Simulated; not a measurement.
# Rh3Pa, a composed functional: a self-consistent calculation at fixed positions

Program: an electronic-structure code (development build), plane waves with its own PAW datasets. The cell is strained, with displaced atoms. It was generated, and needn't be a real material.

## Input

Lengths are in Å, energies in eV and positions fractional. Keys for the starting density, mixing and convergence are left out.

```yaml
crystal:
  lattice:
    - [4.06082, 0.01087, -0.008349]
    - [0.01087, 4.131458, -0.006281]
    - [-0.008349, -0.006281, 4.057779]
  atoms:
    - { symbol: Rh, position: [0.978453, 0.479678, 0.433103], spin: 1.0 }
    - { symbol: Rh, position: [0.477287, 0.994513, 0.442213], spin: 1.0 }
    - { symbol: Rh, position: [0.55023, 0.487726, 0.956581], spin: 1.0 }
    - { symbol: Pa, position: [0.979429, 0.9836, 0.008501], spin: 0.0 }
kpoints:
  mp_grid: { grid: [5, 4, 5], shift: [0, 0, 0] }
magnetization:
  spin_polarized: true
scf:
  occupations: { method: cold, width: 0.0845 }
hamiltonian:
  pseudopotentials: { kind: paw }
  xc:
    exchange: pbe
    correlation: pbe
    exx: { coeff: 0.497, omega: 0.222 }
basis:
  ecutwfc: 420
```

## Result

- Free energy: -32874.4529 eV per cell, -8218.6132 eV per atom (its zero depends on the PAW datasets)
- Energy extrapolated to zero smearing: -32874.4529 eV per cell
- Valence electrons: 64
- k-points at the start of the run: 51
- Spin: collinear
- Total spin moment of the cell: about 1.1 μB

Electrons near each atom are the smooth valence density's integral over a sphere (radii in Å: Rh 1.40, Pa 1.40). The spheres may overlap, only waves up to 11 Å⁻¹ are summed, and the values aren't ionic charges. The spin moments are the program's own, from other spheres that don't overlap.

| Atom | Electrons | Spin moment, μB |
|---|---|---|
| Rh 1 | 16.52 | 0.67 |
| Rh 2 | 16.50 | 0.58 |
| Rh 3 | 16.50 | 0.68 |
| Pa 4 | 9.76 | -0.31 |

Long-wave Fourier components of the smooth valence density, as its integral over the cell times exp(-iG·r), in electrons:

| h k l | d, Å | Re | Im |
|---|---|---|---|
| 0 1 0 | 4.131 | -5.95 | -1.51 |
| 1 0 0 | 4.061 | -5.50 | 4.93 |
| 0 0 1 | 4.058 | -4.57 | -6.96 |
| 1 1 0 | 2.904 | -6.13 | -6.08 |
| 0 1 -1 | 2.899 | -5.97 | 3.09 |
| 0 1 1 | 2.890 | -6.31 | -2.02 |
| 1 -1 0 | 2.888 | -6.98 | -5.08 |
| 1 0 -1 | 2.876 | -4.35 | 7.28 |
| 1 0 1 | 2.865 | -5.98 | 0.33 |
| 1 1 -1 | 2.367 | 26.4 | -6.29 |
| 1 1 1 | 2.356 | 24.5 | 10.3 |
| 1 -1 -1 | 2.354 | 24.8 | -10.4 |
| 1 -1 1 | 2.352 | 25.8 | 6.19 |
| 0 2 0 | 2.066 | 22.3 | 3.66 |

This state isn't known to be the ground state.
